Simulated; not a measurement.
# KTbS2, PBE: a self-consistent calculation at fixed positions

Program: an electronic-structure code (development build), plane waves with its own PAW datasets. The cell is strained, with displaced atoms. It was generated, and needn't be a real material.

## Input

Lengths are in Å, energies in eV and positions fractional. Keys for the starting density, mixing and convergence are left out.

```yaml
crystal:
  lattice:
    - [4.146395, -0.024407, -0.064244]
    - [-2.094335, 3.708836, -0.099011]
    - [-2.195897, 0.971828, 7.236527]
  atoms:
    - { symbol: K, position: [0.009257, 0.027217, 0.979308] }
    - { symbol: Tb, position: [0.502969, 0.521259, 0.488205] }
    - { symbol: S, position: [0.210128, 0.724141, 0.72324] }
    - { symbol: S, position: [0.723122, 0.223508, 0.27772] }
kpoints:
  mp_grid: { grid: [5, 5, 3], shift: [0.0, 0.0, 0.5] }
magnetization:
  spin_polarized: true
scf:
  occupations: { method: fermi_dirac }
hamiltonian:
  pseudopotentials: { kind: paw }
  xc: pbe
basis:
  ecutwfc: 420
```

## Result

- Free energy: -13292.7724 eV per cell, -3323.1931 eV per atom (its zero depends on the PAW datasets)
- Energy extrapolated to zero smearing: -13292.7191 eV per cell
- Valence electrons: 40
- k-points at the start of the run: 38
- Spin: collinear
- Total spin moment of the cell: about 6.0 μB

Electrons near each atom are the smooth valence density's integral over a sphere (radii in Å: K 1.40, Tb 1.40, S 1.32). The spheres may overlap, only waves up to 11 Å⁻¹ are summed, and the values aren't ionic charges. The spin moments are the program's own, from other spheres that don't overlap.

| Atom | Electrons | Spin moment, μB |
|---|---|---|
| K 1 | 7.88 | 0.00 |
| Tb 2 | 16.58 | 5.85 |
| S 3 | 5.32 | 0.03 |
| S 4 | 5.32 | 0.02 |

Long-wave Fourier components of the smooth valence density, as its integral over the cell times exp(-iG·r), in electrons:

| h k l | d, Å | Re | Im |
|---|---|---|---|
| 0 0 1 | 7.231 | -10.9 | -0.21 |
| 0 1 0 | 3.682 | -7.15 | 0.75 |
| 0 0 2 | 3.616 | 11.9 | 3.48 |
| 1 -1 -1 | 3.580 | -6.15 | -0.58 |
| 1 0 0 | 3.509 | -6.71 | -0.03 |
| 1 0 -1 | 3.477 | 11.7 | -3.69 |
| 1 -1 0 | 3.454 | 11.5 | 1.79 |
| 0 1 1 | 3.417 | 11.8 | -2.04 |
| 0 1 -1 | 3.160 | 22.5 | -3.05 |
| 1 -1 -2 | 3.008 | 21.7 | -0.85 |
| 1 0 1 | 2.911 | 20.9 | 2.00 |
| 1 0 -2 | 2.858 | -4.90 | 0.68 |
| 1 -1 1 | 2.797 | -5.07 | -0.87 |
| 0 1 2 | 2.714 | -4.56 | 0.51 |

This state isn't known to be the ground state. An open f shell has many self-consistent states, and a run often ends in a higher one.
